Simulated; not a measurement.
# SbNiMn, PBE +U: a self-consistent calculation at fixed positions

Program: an electronic-structure code (development build), plane waves with its own PAW datasets. The cell is a slab in vacuum. It was generated, and needn't be a real material.

## Input

Lengths are in Å, energies in eV and positions fractional. Keys for the starting density, mixing and convergence are left out.

```yaml
crystal:
  lattice:
    - [4.292098, 0.0, 0.0]
    - [2.146805, -3.720108, 0.0]
    - [0.0, 0.0, 19.66783732]
  atoms:
    - { symbol: Sb, position: [0.252403, 0.181071, 0.51863291] }
    - { symbol: Ni, position: [0.519289, 0.519577, 0.43217767], spin: 2.0 }
    - { symbol: Mn, position: [0.556942, 0.530152, 0.56782234], spin: 4.5 }
kpoints:
  mp_grid: { grid: [5, 5, 1], shift: [0.0, 0.5, 0.0] }
magnetization:
  spin_polarized: true
scf:
  occupations: { method: fermi_dirac }
hamiltonian:
  pseudopotentials: { kind: paw }
  xc: pbe
  hubbard:
    sites:
      - { species: Mn, l: d, u_eff: 5.92 }
      - { species: Ni, l: d, u_eff: 5.42 }
    projectors: all-electron-ortho-atomic
efield:
  axis: 3
  dipole_correction: true
basis:
  ecutwfc: 420
```

## Result

- Free energy: -16217.0352 eV per cell, -5405.6784 eV per atom (its zero depends on the PAW datasets)
- Energy extrapolated to zero smearing: -16217.0190 eV per cell
- Valence electrons: 48
- k-points at the start of the run: 13
- Spin: collinear
- Total spin moment of the cell: about 6.0 μB

Electrons near each atom are the smooth valence density's integral over a sphere (radii in Å: Sb 1.40, Ni 1.38, Mn 1.40). The spheres may overlap, only waves up to 11 Å⁻¹ are summed, and the values aren't ionic charges. The spin moments are the program's own, from other spheres that don't overlap.

| Atom | Electrons | Spin moment, μB |
|---|---|---|
| Sb 1 | 13.25 | -0.08 |
| Ni 2 | 17.00 | 1.00 |
| Mn 3 | 13.94 | 4.48 |

Long-wave Fourier components of the smooth valence density, as its integral over the cell times exp(-iG·r), in electrons:

| h k l | d, Å | Re | Im |
|---|---|---|---|
| 0 0 1 | 19.668 | -44.5 | 0.47 |
| 0 0 2 | 9.834 | 34.8 | -0.94 |
| 0 0 3 | 6.556 | -21.3 | 1.48 |
| 0 0 4 | 4.917 | 7.09 | -2.20 |
| 0 0 5 | 3.934 | 5.15 | 3.16 |
| 0 1 0 | 3.720 | -21.5 | -5.52 |
| 1 1 0 | 3.718 | 14.5 | -13.7 |
| 1 0 0 | 3.717 | -25.5 | -4.64 |
| 0 1 1 | 3.655 | 20.1 | 7.66 |
| 0 1 -1 | 3.655 | 18.2 | 3.76 |
| 1 1 1 | 3.653 | -11.0 | 9.72 |
| 1 1 -1 | 3.653 | -13.9 | 15.7 |
| 1 0 1 | 3.653 | 23.5 | 6.66 |
| 1 0 -1 | 3.653 | 22.8 | 3.34 |

This state isn't known to be the ground state.
